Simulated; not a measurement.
# RbF3V, a composed functional: a self-consistent calculation at fixed positions

Program: an electronic-structure code (development build), plane waves with its own PAW datasets. The cell is strained, with displaced atoms. It was generated, and needn't be a real material.

## Input

Lengths are in Å, energies in eV and positions fractional. Keys for the starting density, mixing and convergence are left out.

```yaml
crystal:
  lattice:
    - [4.151359, 0.020343, -0.098199]
    - [0.020343, 4.073984, -0.053608]
    - [-0.098199, -0.053608, 4.216486]
  atoms:
    - { symbol: Rb, position: [0.986397, 0.999595, 0.029291], spin: 0.0 }
    - { symbol: F, position: [0.504464, 0.488179, 0.994499], spin: 0.0 }
    - { symbol: F, position: [0.015224, 0.504602, 0.509739], spin: 0.0 }
    - { symbol: F, position: [0.488548, 0.973024, 0.49951], spin: 0.0 }
    - { symbol: V, position: [0.493279, 0.505126, 0.510497], spin: 2.0 }
kpoints:
  mp_grid: { grid: [3, 3, 3], shift: [0, 0, 0] }
magnetization:
  spin_polarized: true
scf:
  occupations: { method: methfessel_paxton, width: 0.2441 }
hamiltonian:
  pseudopotentials: { kind: paw }
  xc: { preset: r2scan0, exx: 0.208 }
basis:
  ecutwfc: 500
```

## Result

The hybrid ran on the mesh above. Its free energy and density were then corrected to a 4×5×4 mesh, by adding the change that an r2SCAN run showed between the two meshes.

- Free energy: -8629.0220 eV per cell, -1725.8044 eV per atom (its zero depends on the PAW datasets)
- Valence electrons: 43
- k-points at the start of the run: 14
- Spin: collinear
- Total spin moment of the cell: about 3.0 μB

Electrons near each atom are the smooth valence density's integral over a sphere (radii in Å: Rb 1.40, F 0.96, V 1.40). The spheres may overlap, only waves up to 11 Å⁻¹ are summed, and the values aren't ionic charges. The spin moments are the program's own, from other spheres that don't overlap.

| Atom | Electrons | Spin moment, μB |
|---|---|---|
| Rb 1 | 7.49 | 0.00 |
| F 2 | 6.78 | 0.03 |
| F 3 | 6.80 | 0.03 |
| F 4 | 6.82 | 0.04 |
| V 5 | 12.42 | 2.13 |

Long-wave Fourier components of the smooth valence density, as its integral over the cell times exp(-iG·r), in electrons:

| h k l | d, Å | Re | Im |
|---|---|---|---|
| 0 0 1 | 4.212 | -10.6 | 0.18 |
| 1 0 0 | 4.148 | -10.5 | -0.81 |
| 0 1 0 | 4.073 | -10.5 | 1.11 |
| 1 0 -1 | 3.027 | 6.88 | 2.97 |
| 0 1 -1 | 2.966 | 6.92 | 0.08 |
| 1 1 0 | 2.919 | 6.97 | 0.06 |
| 1 -1 0 | 2.893 | 6.69 | 1.29 |
| 0 1 1 | 2.891 | 6.70 | -3.55 |
| 1 0 1 | 2.889 | 6.73 | 0.64 |
| 1 1 -1 | 2.459 | 10.2 | 1.17 |
| 1 -1 -1 | 2.401 | 10.1 | -1.41 |
| 1 -1 1 | 2.369 | 9.95 | -1.73 |
| 1 1 1 | 2.344 | 9.68 | 0.78 |
| 0 0 2 | 2.106 | 20.9 | -1.77 |

This state isn't known to be the ground state. A hybrid can settle in a wrong state on a partly filled d or f shell, so these values are doubtful.
